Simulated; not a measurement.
# B2Lu, a composed functional: a self-consistent calculation at fixed positions

Program: an electronic-structure code (development build), plane waves with its own PAW datasets. The cell is a known structure type with other elements put in, at an estimated volume. It was generated, and needn't be a real material.

## Input

Lengths are in Å, energies in eV and positions fractional. Keys for the starting density, mixing and convergence are left out.

```yaml
crystal:
  lattice:
    - [3.525313, 0.0, 0.0]
    - [-1.762657, 3.053014, 0.0]
    - [0.0, 0.0, 3.387]
  atoms:
    - { symbol: B, position: [0.3333, 0.6667, 0.5] }
    - { symbol: B, position: [0.6666, 0.3333, 0.5] }
    - { symbol: Lu, position: [0.0, 0.0, 0.0] }
kpoints:
  mp_grid: { grid: [4, 4, 4], shift: [0, 0, 0] }
magnetization:
  spin_polarized: false
scf:
  occupations: { method: gaussian, width: 0.0457 }
hamiltonian:
  pseudopotentials: { kind: paw }
  xc: { preset: r2scan0, exx: 0.194 }
basis:
  ecutwfc: 500
```

## Result

The hybrid ran on the mesh above. Its free energy and density were then corrected to a 6×6×5 mesh, by adding the change that an r2SCAN run showed between the two meshes.

- Free energy: -15054.5060 eV per cell, -5018.1687 eV per atom (its zero depends on the PAW datasets)
- Valence electrons: 31
- k-points at the start of the run: 21
- Spin: not polarised

Electrons near each atom are the smooth valence density's integral over a sphere (radii in Å: B 1.15, Lu 1.40). The spheres may overlap, only waves up to 11 Å⁻¹ are summed, and the values aren't ionic charges.

| Atom | Electrons |
|---|---|
| B 1 | 2.78 |
| B 2 | 2.78 |
| Lu 3 | 23.10 |

Long-wave Fourier components of the smooth valence density, as its integral over the cell times exp(-iG·r), in electrons:

| h k l | d, Å | Re | Im |
|---|---|---|---|
| 0 0 1 | 3.387 | 15.2 | 0.00 |
| 0 1 0 | 3.053 | 15.9 | 0.00 |
| 1 -1 0 | 3.053 | 15.9 | 0.00 |
| 1 0 0 | 3.053 | 15.9 | 0.00 |
| 0 1 1 | 2.268 | 14.9 | 0.00 |
| 0 1 -1 | 2.268 | 14.9 | 0.00 |
| 1 0 1 | 2.268 | 14.9 | 0.00 |
| 1 0 -1 | 2.268 | 14.9 | 0.00 |
| 1 -1 1 | 2.268 | 14.9 | 0.00 |
| 1 -1 -1 | 2.268 | 14.9 | 0.00 |
| 1 1 0 | 1.763 | 11.2 | 0.00 |
| 1 -2 0 | 1.763 | 11.2 | 0.00 |
| 2 -1 0 | 1.763 | 11.2 | 0.00 |
| 0 0 2 | 1.694 | 10.5 | 0.00 |

This state isn't known to be the ground state.
